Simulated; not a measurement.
# CsS3Zn4, LDA: a self-consistent calculation at fixed positions

Program: an electronic-structure code (development build), plane waves with its own PAW datasets. The cell is a known structure type with other elements put in, at an estimated volume. It was generated, and needn't be a real material.

## Input

Lengths are in Å, energies in eV and positions fractional. Keys for the starting density, mixing and convergence are left out.

```yaml
crystal:
  lattice:
    - [4.181185, 0.0, 0.0]
    - [0.0, 4.181185, 0.0]
    - [0.0, 0.0, 10.575113]
  atoms:
    - { symbol: Cs, position: [0.0, 0.0, 0.5] }
    - { symbol: S, position: [0.5, 0.5, 0.27771] }
    - { symbol: S, position: [0.5, 0.5, 0.72229] }
    - { symbol: S, position: [0.0, 0.0, 0.0] }
    - { symbol: Zn, position: [0.0, 0.5, 0.15339] }
    - { symbol: Zn, position: [0.5, 0.0, 0.15339] }
    - { symbol: Zn, position: [0.0, 0.5, 0.84661] }
    - { symbol: Zn, position: [0.5, 0.0, 0.84661] }
kpoints:
  mp_grid: { grid: [4, 4, 2], shift: [0.5, 0.5, 0.0] }
magnetization:
  spin_polarized: false
scf:
  occupations: { method: fermi_dirac }
  lower_state_search: "off"
hamiltonian:
  pseudopotentials: { kind: paw }
  xc: lda
basis:
  ecutwfc: 420
```

## Result

- Free energy: -21100.2352 eV per cell, -2637.5294 eV per atom (its zero depends on the PAW datasets)
- Energy extrapolated to zero smearing: -21100.1466 eV per cell
- Valence electrons: 75
- k-points at the start of the run: 6
- Spin: not polarised

Electrons near each atom are the smooth valence density's integral over a sphere (radii in Å: Cs 1.40, S 1.32, Zn 1.40). The spheres may overlap, only waves up to 11 Å⁻¹ are summed, and the values aren't ionic charges.

| Atom | Electrons |
|---|---|
| Cs 1 | 6.72 |
| S 2 | 5.32 |
| S 3 | 5.32 |
| S 4 | 5.25 |
| Zn 5 | 11.22 |
| Zn 6 | 11.22 |
| Zn 7 | 11.22 |
| Zn 8 | 11.22 |

Long-wave Fourier components of the smooth valence density, as its integral over the cell times exp(-iG·r), in electrons:

| h k l | d, Å | Re | Im |
|---|---|---|---|
| 0 0 1 | 10.575 | 22.0 | 0.00 |
| 0 0 2 | 5.288 | -12.7 | 0.00 |
| 0 1 0 | 4.181 | 0.83 | 0.00 |
| 1 0 0 | 4.181 | 0.83 | 0.00 |
| 0 1 1 | 3.888 | 0.50 | 0.00 |
| 0 1 -1 | 3.888 | 0.50 | 0.00 |
| 1 0 1 | 3.888 | 0.50 | 0.00 |
| 1 0 -1 | 3.888 | 0.50 | 0.00 |
| 0 0 3 | 3.525 | -32.6 | 0.00 |
| 0 1 2 | 3.280 | 12.1 | 0.00 |
| 0 1 -2 | 3.280 | 12.1 | 0.00 |
| 1 0 2 | 3.280 | 12.1 | 0.00 |
| 1 0 -2 | 3.280 | 12.1 | 0.00 |
| 1 1 0 | 2.957 | -22.8 | 0.00 |

This state isn't known to be the ground state.
